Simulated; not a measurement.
# Ag2Y2, PBE: a self-consistent calculation at fixed positions

Program: an electronic-structure code (development build), plane waves with its own PAW datasets. The cell is strained, with displaced atoms. It was generated, and needn't be a real material.

## Input

Lengths are in Å, energies in eV and positions fractional. Keys for the starting density, mixing and convergence are left out.

```yaml
crystal:
  lattice:
    - [3.557483, -0.070382, -3.652585]
    - [-0.016672, 3.627763, 0.05371]
    - [3.668491, 0.037038, 3.763593]
  atoms:
    - { symbol: Ag, position: [0.993163, 0.022549, 0.01436] }
    - { symbol: Ag, position: [0.507872, 0.009551, 0.5082] }
    - { symbol: "Y", position: [0.000389, 0.506936, 0.485831] }
    - { symbol: "Y", position: [0.511002, 0.475509, 0.992241] }
kpoints:
  mp_grid: { grid: [4, 5, 4], shift: [0.0, 0.5, 0.0] }
magnetization:
  spin_polarized: false
scf:
  occupations: { method: fermi_dirac }
  lower_state_search: "off"
hamiltonian:
  pseudopotentials: { kind: paw }
  xc: pbe
basis:
  ecutwfc: 420
```

## Result

- Free energy: -22879.7721 eV per cell, -5719.9430 eV per atom (its zero depends on the PAW datasets)
- Energy extrapolated to zero smearing: -22879.7162 eV per cell
- Valence electrons: 60
- k-points at the start of the run: 42
- Spin: not polarised

Electrons near each atom are the smooth valence density's integral over a sphere (radii in Å: Ag 1.40, Y 1.40). The spheres may overlap, only waves up to 11 Å⁻¹ are summed, and the values aren't ionic charges.

| Atom | Electrons |
|---|---|
| Ag 1 | 18.12 |
| Ag 2 | 18.11 |
| Y 3 | 8.81 |
| Y 4 | 8.82 |

Long-wave Fourier components of the smooth valence density, as the integral over the cell of the density times exp(-iG·r), in electrons:

| h k l | d, Å | Re | Im |
|---|---|---|---|
| 0 0 1 | 5.254 | -0.02 | -0.97 |
| 1 0 0 | 5.096 | 0.02 | 2.06 |
| 1 0 -1 | 3.706 | 15.9 | 3.32 |
| 0 1 0 | 3.627 | 15.8 | -3.58 |
| 1 0 1 | 3.612 | 15.8 | -2.54 |
| 0 1 1 | 3.004 | -0.17 | -2.32 |
| 1 -1 0 | 2.993 | -0.34 | 0.82 |
| 0 1 -1 | 2.966 | -0.04 | -1.76 |
| 1 1 0 | 2.917 | 0.00 | 0.79 |
| 1 -1 -1 | 2.631 | 30.8 | 2.38 |
| 0 0 2 | 2.627 | 31.1 | -1.98 |
| 1 -1 1 | 2.572 | 30.6 | 0.40 |
| 1 1 -1 | 2.554 | 30.4 | -1.15 |
| 2 0 0 | 2.548 | 30.3 | -0.75 |

This state isn't known to be the ground state.
